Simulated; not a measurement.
# Zr6Al2Fe, PBE: a self-consistent calculation at fixed positions

Program: an electronic-structure code (development build), plane waves with its own PAW datasets. The cell is a slab in vacuum. It was generated, and needn't be a real material.

## Input

Lengths are in Å, energies in eV and positions fractional. Keys for the starting density, mixing and convergence are left out.

```yaml
crystal:
  lattice:
    - [7.896731, 0.0, 0.0]
    - [-4.103523, -6.949648, 0.0]
    - [0.0, 0.0, 18.86667777]
  atoms:
    - { symbol: Zr, position: [0.254599, 0.975711, 0.54947023] }
    - { symbol: Zr, position: [0.9756, 0.240937, 0.54280889] }
    - { symbol: Zr, position: [0.750573, 0.742805, 0.5452066] }
    - { symbol: Al, position: [0.647822, 0.307636, 0.53734579] }
    - { symbol: Al, position: [0.325384, 0.658691, 0.54209242] }
    - { symbol: Fe, position: [0.981964, 0.988603, 0.4536631] }
    - { symbol: Zr, position: [0.62612, 0.99575, 0.45052977] }
    - { symbol: Zr, position: [0.986026, 0.603422, 0.45107824] }
    - { symbol: Zr, position: [0.379036, 0.39373, 0.4526588] }
kpoints:
  mp_grid: { grid: [3, 3, 1], shift: [0.5, 0.0, 0.0] }
magnetization:
  spin_polarized: false
scf:
  occupations: { method: fermi_dirac }
  lower_state_search: "off"
hamiltonian:
  pseudopotentials: { kind: paw }
  xc: pbe
efield:
  axis: 3
  dipole_correction: true
  amplitude: -0.183
basis:
  ecutwfc: 420
```

## Result

- Free energy: -30648.0189 eV per cell, -3405.3354 eV per atom (its zero depends on the PAW datasets)
- Energy extrapolated to zero smearing: -30647.7502 eV per cell
- Valence electrons: 94
- k-points at the start of the run: 5
- Spin: not polarised

Electrons near each atom are the smooth valence density's integral over a sphere (radii in Å: Zr 1.40, Al 1.40, Fe 1.40). The spheres may overlap, only waves up to 11 Å⁻¹ are summed, and the values aren't ionic charges.

| Atom | Electrons |
|---|---|
| Zr 1 | 9.84 |
| Zr 2 | 9.92 |
| Zr 3 | 9.92 |
| Al 4 | 2.02 |
| Al 5 | 1.99 |
| Fe 6 | 15.48 |
| Zr 7 | 9.85 |
| Zr 8 | 9.79 |
| Zr 9 | 9.77 |

Long-wave Fourier components of the smooth valence density, as its integral over the cell times exp(-iG·r), in electrons:

| h k l | d, Å | Re | Im |
|---|---|---|---|
| 0 0 1 | 18.867 | -88.2 | -3.60 |
| 0 0 2 | 9.433 | 72.4 | 6.84 |
| 0 1 0 | 6.950 | 17.2 | 2.55 |
| 1 -1 0 | 6.931 | 15.6 | 1.87 |
| 1 0 0 | 6.800 | 17.9 | 4.22 |
| 0 1 1 | 6.521 | -16.5 | -2.48 |
| 0 1 -1 | 6.521 | -16.1 | -2.16 |
| 1 -1 1 | 6.506 | -13.9 | -3.36 |
| 1 -1 -1 | 6.506 | -16.0 | -0.34 |
| 1 0 1 | 6.397 | -16.2 | -5.15 |
| 1 0 -1 | 6.397 | -17.9 | -2.94 |
| 0 0 3 | 6.289 | -50.9 | -9.36 |
| 0 1 2 | 5.595 | 13.9 | 2.17 |
| 0 1 -2 | 5.595 | 13.3 | 1.26 |

This state isn't known to be the ground state.
